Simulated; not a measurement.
# Nd4Ni4, PBE +U: a self-consistent calculation at fixed positions

Program: an electronic-structure code (development build), plane waves with its own PAW datasets. The cell matches entry 1535732 of the Crystallography Open Database, at 1.029 times its volume per atom.

## Input

Lengths are in Å, energies in eV and positions fractional. Keys for the starting density, mixing and convergence are left out.

```yaml
crystal:
  lattice:
    - [5.43570635, 0.0, 0.0]
    - [0.0, 5.43570635, 0.0]
    - [0.0, 0.0, 7.68813221]
  atoms:
    - { symbol: Nd, position: [0.974, 0.033, 0.25] }
    - { symbol: Nd, position: [0.026, 0.967, 0.75] }
    - { symbol: Nd, position: [0.474, 0.467, 0.75] }
    - { symbol: Nd, position: [0.526, 0.533, 0.25] }
    - { symbol: Ni, position: [0.5, 0.0, 0.0] }
    - { symbol: Ni, position: [0.5, 0.0, 0.5] }
    - { symbol: Ni, position: [0.0, 0.5, 0.0] }
    - { symbol: Ni, position: [0.0, 0.5, 0.5] }
kpoints:
  mp_grid: { grid: [4, 4, 3], shift: [0.5, 0.5, 0.0] }
magnetization:
  spin_polarized: true
scf:
  occupations: { method: methfessel_paxton, width: 0.0133 }
hamiltonian:
  pseudopotentials: { kind: paw }
  xc: pbe
  hubbard:
    projectors: atomic
    sites: [{ species: Ni, l: d, u: 6.59, j: 0.45 }]
basis:
  ecutwfc: 420
```

## Result

- Free energy: -52675.1425 eV per cell, -6584.3928 eV per atom (its zero depends on the PAW datasets)
- Energy extrapolated to zero smearing: -52675.1425 eV per cell
- Valence electrons: 128
- k-points at the start of the run: 24 (the crystal's symmetry wasn't imposed)
- Spin: collinear
- Total spin moment of the cell: about -12.7 μB

Electrons near each atom are the smooth valence density's integral over a sphere (radii in Å: Nd 1.40, Ni 1.38). The spheres may overlap, only waves up to 11 Å⁻¹ are summed, and the values aren't ionic charges. The spin moments are the program's own, from other spheres that don't overlap.

| Atom | Electrons | Spin moment, μB |
|---|---|---|
| Nd 1 | 11.48 | -3.60 |
| Nd 2 | 11.48 | -3.60 |
| Nd 3 | 11.48 | -3.61 |
| Nd 4 | 11.48 | -3.61 |
| Ni 5 | 17.19 | 0.92 |
| Ni 6 | 17.19 | 0.92 |
| Ni 7 | 17.19 | 0.92 |
| Ni 8 | 17.19 | 0.92 |

Long-wave Fourier components of the smooth valence density, as the integral over the cell of the density times exp(-iG·r), in electrons:

| h k l | d, Å | Re | Im |
|---|---|---|---|
| 1 0 1 | 4.438 | 6.20 | 0.00 |
| 1 0 -1 | 4.438 | -6.19 | 0.00 |
| 0 0 2 | 3.844 | 26.2 | 0.00 |
| 1 1 0 | 3.844 | -27.4 | 0.00 |
| 1 -1 0 | 3.844 | -27.6 | 0.00 |
| 1 1 1 | 3.438 | -6.21 | 0.00 |
| 1 1 -1 | 3.438 | 6.23 | 0.00 |
| 1 -1 1 | 3.438 | 6.17 | 0.00 |
| 1 -1 -1 | 3.438 | -6.16 | 0.00 |
| 1 1 2 | 2.718 | -74.0 | 0.00 |
| 1 1 -2 | 2.718 | -73.9 | 0.00 |
| 1 -1 2 | 2.718 | -74.1 | 0.00 |
| 1 -1 -2 | 2.718 | -74.1 | 0.00 |
| 0 2 0 | 2.718 | 72.9 | 0.00 |

A later search on this cell and these settings reached a state 2.1 meV per atom lower, so the state above isn't the ground state. An open f shell has many self-consistent states, and a run often ends in a higher one.
